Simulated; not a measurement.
# Sb2Ag2CrSc2Si2Sm2, PBE: a self-consistent calculation at fixed positions

Program: an electronic-structure code (development build), plane waves with its own PAW datasets. The cell is a stack of two films. It was generated, and needn't be a real material.

## Input

Lengths are in Å, energies in eV and positions fractional. Keys for the starting density, mixing and convergence are left out.

```yaml
crystal:
  lattice:
    - [4.554206, 0.061255, -0.101943]
    - [2.407311, 9.40222, -0.000455]
    - [-0.152524, 0.035556, 6.495976]
  atoms:
    - { symbol: Sb, position: [0.546577, 0.068376, 0.152108] }
    - { symbol: Sb, position: [0.7863, 0.490504, 0.275209] }
    - { symbol: Ag, position: [0.960229, 0.168876, 0.280193] }
    - { symbol: Ag, position: [0.342418, 0.393312, 0.091397] }
    - { symbol: Cr, position: [0.173224, 0.787744, 0.163807] }
    - { symbol: Sc, position: [0.466079, 0.325114, 0.543818] }
    - { symbol: Sc, position: [0.057222, 0.218863, 0.853588] }
    - { symbol: Si, position: [0.210089, 0.925454, 0.917595] }
    - { symbol: Si, position: [0.868219, 0.494779, 0.741054] }
    - { symbol: Sm, position: [0.34629, 0.685244, 0.585952] }
    - { symbol: Sm, position: [0.684848, 0.00769, 0.565285] }
kpoints:
  mp_grid: { grid: [4, 2, 3], shift: [0.5, 0.5, 0.5] }
magnetization:
  spin_polarized: false
scf:
  occupations: { method: fermi_dirac }
  lower_state_search: "off"
hamiltonian:
  pseudopotentials: { kind: paw }
  xc: pbe
basis:
  ecutwfc: 420
```

## Result

- Free energy: -53547.0894 eV per cell, -4867.9172 eV per atom (its zero depends on the PAW datasets)
- Energy extrapolated to zero smearing: -53546.1632 eV per cell
- Valence electrons: 144
- k-points at the start of the run: 12
- Spin: not polarised

Electrons near each atom are the smooth valence density's integral over a sphere (radii in Å: Sb 1.40, Ag 1.40, Cr 1.40, Sc 1.40, Si 1.40, Sm 1.40). The spheres may overlap, only waves up to 11 Å⁻¹ are summed, and the values aren't ionic charges.

| Atom | Electrons |
|---|---|
| Sb 1 | 13.33 |
| Sb 2 | 13.11 |
| Ag 3 | 18.28 |
| Ag 4 | 18.10 |
| Cr 5 | 13.09 |
| Sc 6 | 9.50 |
| Sc 7 | 9.56 |
| Si 8 | 3.48 |
| Si 9 | 3.14 |
| Sm 10 | 13.73 |
| Sm 11 | 13.80 |

Long-wave Fourier components of the smooth valence density, as its integral over the cell times exp(-iG·r), in electrons:

| h k l | d, Å | Re | Im |
|---|---|---|---|
| 0 1 0 | 9.368 | 2.40 | -25.6 |
| 0 0 1 | 6.491 | -1.82 | -33.6 |
| 0 1 1 | 5.365 | -14.3 | -7.78 |
| 0 1 -1 | 5.306 | 9.01 | -9.40 |
| 0 2 0 | 4.684 | -0.88 | -4.41 |
| 1 1 0 | 4.449 | 18.0 | 8.11 |
| 1 0 0 | 4.393 | -6.05 | -8.75 |
| 0 2 1 | 3.820 | -2.32 | 7.30 |
| 0 2 -1 | 3.777 | 0.35 | 19.3 |
| 1 1 -1 | 3.744 | -7.13 | 8.37 |
| 1 2 0 | 3.727 | -1.77 | 21.9 |
| 1 0 -1 | 3.721 | 3.45 | -11.2 |
| 1 -1 0 | 3.630 | -6.70 | 15.4 |
| 1 1 1 | 3.599 | -10.4 | -5.40 |

This state isn't known to be the ground state.
